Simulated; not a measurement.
# Cl4Os, PBE: a self-consistent calculation at fixed positions

Program: an electronic-structure code (development build), plane waves with its own PAW datasets. The cell is strained, with displaced atoms. It was generated, and needn't be a real material.

## Input

Lengths are in Å, energies in eV and positions fractional. Keys for the starting density, mixing and convergence are left out.

```yaml
crystal:
  lattice:
    - [4.030592, 4.14427, -0.019251]
    - [3.982144, -4.098132, 0.022039]
    - [-0.001252, 0.017655, -3.580259]
  atoms:
    - { symbol: Cl, position: [0.196374, 0.807798, 0.471401] }
    - { symbol: Cl, position: [0.819292, 0.172814, 0.475662] }
    - { symbol: Os, position: [0.985243, 0.978918, 0.972746] }
    - { symbol: Cl, position: [0.235416, 0.307855, 0.076324] }
    - { symbol: Cl, position: [0.712661, 0.722477, 0.990458] }
kpoints:
  mp_grid: { grid: [3, 3, 5], shift: [0.0, 0.5, 0.5] }
magnetization:
  spin_polarized: false
scf:
  occupations: { method: fermi_dirac }
  lower_state_search: "off"
hamiltonian:
  pseudopotentials: { kind: paw }
  xc: pbe
basis:
  ecutwfc: 420
```

## Result

- Free energy: -15703.7391 eV per cell, -3140.7478 eV per atom (its zero depends on the PAW datasets)
- Energy extrapolated to zero smearing: -15703.6300 eV per cell
- Valence electrons: 44
- k-points at the start of the run: 23
- Spin: not polarised

Electrons near each atom are the smooth valence density's integral over a sphere (radii in Å: Cl 1.28, Os 1.40). The spheres may overlap, only waves up to 11 Å⁻¹ are summed, and the values aren't ionic charges.

| Atom | Electrons |
|---|---|
| Cl 1 | 6.26 |
| Cl 2 | 6.34 |
| Os 3 | 15.08 |
| Cl 4 | 6.20 |
| Cl 5 | 6.35 |

Long-wave Fourier components of the smooth valence density, as its integral over the cell times exp(-iG·r), in electrons:

| h k l | d, Å | Re | Im |
|---|---|---|---|
| 1 0 0 | 5.779 | 16.8 | 0.83 |
| 0 1 0 | 5.712 | 14.9 | 2.25 |
| 1 -1 0 | 4.121 | 14.1 | 2.68 |
| 1 1 0 | 4.006 | 11.3 | 2.10 |
| 0 0 1 | 3.580 | 9.90 | -1.32 |
| 1 0 1 | 3.052 | 3.76 | 2.16 |
| 0 1 -1 | 3.044 | 6.17 | -0.02 |
| 1 0 -1 | 3.035 | 7.88 | 0.35 |
| 0 1 1 | 3.023 | 2.52 | 3.13 |
| 2 0 0 | 2.889 | -2.24 | -0.02 |
| 0 2 0 | 2.856 | -1.37 | 2.81 |
| 1 -1 1 | 2.716 | 17.9 | 1.57 |
| 1 -1 -1 | 2.689 | 16.4 | -0.44 |
| 1 1 -1 | 2.671 | -3.30 | -0.24 |

This state isn't known to be the ground state.
